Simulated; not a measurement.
# SnLa3, PBE with spin-orbit coupling: a self-consistent calculation at fixed positions

Program: an electronic-structure code (development build), plane waves with its own PAW datasets. The cell is strained, with displaced atoms. It was generated, and needn't be a real material.

## Input

Lengths are in Å, energies in eV and positions fractional. Keys for the starting density, mixing and convergence are left out.

```yaml
crystal:
  lattice:
    - [5.339308, 0.04257, -0.020036]
    - [0.04257, 5.200985, 0.008318]
    - [-0.020036, 0.008318, 5.067713]
  atoms:
    - { symbol: Sn, position: [0.015053, 0.957615, 0.01875] }
    - { symbol: La, position: [0.979225, 0.433744, 0.531988] }
    - { symbol: La, position: [0.566146, 0.005902, 0.528469] }
    - { symbol: La, position: [0.457478, 0.463104, 0.000836] }
kpoints:
  mp_grid: { grid: [4, 4, 4], shift: [0.0, 0.0, 0.0] }
magnetization:
  noncollinear: true
  spin_orbit: true
scf:
  occupations: { method: fermi_dirac, width: 0.0172 }
hamiltonian:
  pseudopotentials: { kind: paw_fr }
  xc: pbe
basis:
  ecutwfc: 420
```

## Result

- Free energy: -24793.9505 eV per cell, -6198.4876 eV per atom (its zero depends on the PAW datasets)
- Energy extrapolated to zero smearing: -24793.9480 eV per cell
- Valence electrons: 47
- k-points at the start of the run: 36
- Spin: spinor wavefunctions, with every site's spin moment under 0.01 μB

Electrons near each atom are the smooth valence density's integral over a sphere (radii in Å: Sn 1.40, La 1.40). The spheres may overlap, only waves up to 11 Å⁻¹ are summed, and the values aren't ionic charges.

| Atom | Electrons |
|---|---|
| Sn 1 | 12.21 |
| La 2 | 8.28 |
| La 3 | 8.28 |
| La 4 | 8.25 |

Long-wave Fourier components of the smooth valence density, as the integral over the cell of the density times exp(-iG·r), in electrons:

| h k l | d, Å | Re | Im |
|---|---|---|---|
| 1 0 0 | 5.339 | 4.71 | 1.01 |
| 0 1 0 | 5.200 | 4.35 | -2.09 |
| 0 0 1 | 5.068 | 4.12 | 1.44 |
| 1 1 0 | 3.756 | 4.85 | 3.86 |
| 1 -1 0 | 3.695 | 4.23 | 0.30 |
| 1 0 -1 | 3.690 | 4.63 | -4.26 |
| 1 0 1 | 3.661 | 3.34 | -6.04 |
| 0 1 1 | 3.635 | 4.35 | 2.51 |
| 0 1 -1 | 3.623 | 2.81 | 4.67 |
| 1 1 -1 | 3.022 | 18.1 | 5.90 |
| 1 1 1 | 3.013 | 18.5 | 1.33 |
| 1 -1 -1 | 2.997 | 19.6 | -2.91 |
| 1 -1 1 | 2.975 | 17.8 | -7.46 |
| 2 0 0 | 2.669 | 15.0 | -1.34 |

This state isn't known to be the ground state.
